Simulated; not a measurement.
# SnMnCo2, a composed functional: a self-consistent calculation at fixed positions

Program: an electronic-structure code (development build), plane waves with its own PAW datasets. The cell matches entry 1525316 of the Crystallography Open Database, at 1.014 times its volume per atom.

## Input

Lengths are in Å, energies in eV and positions fractional. Keys for the starting density, mixing and convergence are left out.

```yaml
crystal:
  lattice:
    - [0.0, 3.018442, 3.018442]
    - [3.018442, 0.0, 3.018442]
    - [3.018442, 3.018442, 0.0]
  atoms:
    - { symbol: Sn, position: [0.5, 0.5, 0.5] }
    - { symbol: Mn, position: [0.0, 0.0, 0.0] }
    - { symbol: Co, position: [0.25, 0.25, 0.25] }
    - { symbol: Co, position: [0.75, 0.75, 0.75] }
kpoints:
  mp_grid: { grid: [3, 3, 3], shift: [0, 0, 0] }
magnetization:
  spin_polarized: false
scf:
  occupations: { method: gaussian, width: 0.04 }
hamiltonian:
  pseudopotentials: { kind: paw }
  xc: { preset: r2scan0, exx: 0.196 }
basis:
  ecutwfc: 500
```

## Result

The hybrid ran on the mesh above. Its free energy and density were then corrected to a 5×5×5 mesh, by adding the change that an r2SCAN run showed between the two meshes.

- Free energy: -20193.8089 eV per cell, -5048.4522 eV per atom (its zero depends on the PAW datasets)
- Valence electrons: 63
- k-points at the start of the run: 4
- Spin: not polarised

Electrons near each atom are the smooth valence density's integral over a sphere (radii in Å: Sn 1.40, Mn 1.40, Co 1.39). The spheres may overlap, only waves up to 11 Å⁻¹ are summed, and the values aren't ionic charges.

| Atom | Electrons |
|---|---|
| Sn 1 | 12.60 |
| Mn 2 | 14.49 |
| Co 3 | 16.85 |
| Co 4 | 16.85 |

Long-wave Fourier components of the smooth valence density, as its integral over the cell times exp(-iG·r), in electrons:

| h k l | d, Å | Re | Im |
|---|---|---|---|
| 0 0 1 | 3.485 | 2.10 | 0.00 |
| 0 1 0 | 3.485 | 2.10 | 0.00 |
| 1 0 0 | 3.485 | 2.10 | 0.00 |
| 1 1 1 | 3.485 | 2.10 | 0.00 |
| 0 1 1 | 3.018 | -6.87 | 0.00 |
| 1 0 1 | 3.018 | -6.87 | 0.00 |
| 1 1 0 | 3.018 | -6.87 | 0.00 |
| 0 1 -1 | 2.134 | 33.9 | 0.00 |
| 1 0 -1 | 2.134 | 33.9 | 0.00 |
| 1 1 2 | 2.134 | 33.9 | 0.00 |
| 1 2 1 | 2.134 | 33.9 | 0.00 |
| 1 -1 0 | 2.134 | 33.9 | 0.00 |
| 2 1 1 | 2.134 | 33.9 | 0.00 |
| 0 1 2 | 1.820 | 2.11 | 0.00 |

This state isn't known to be the ground state.
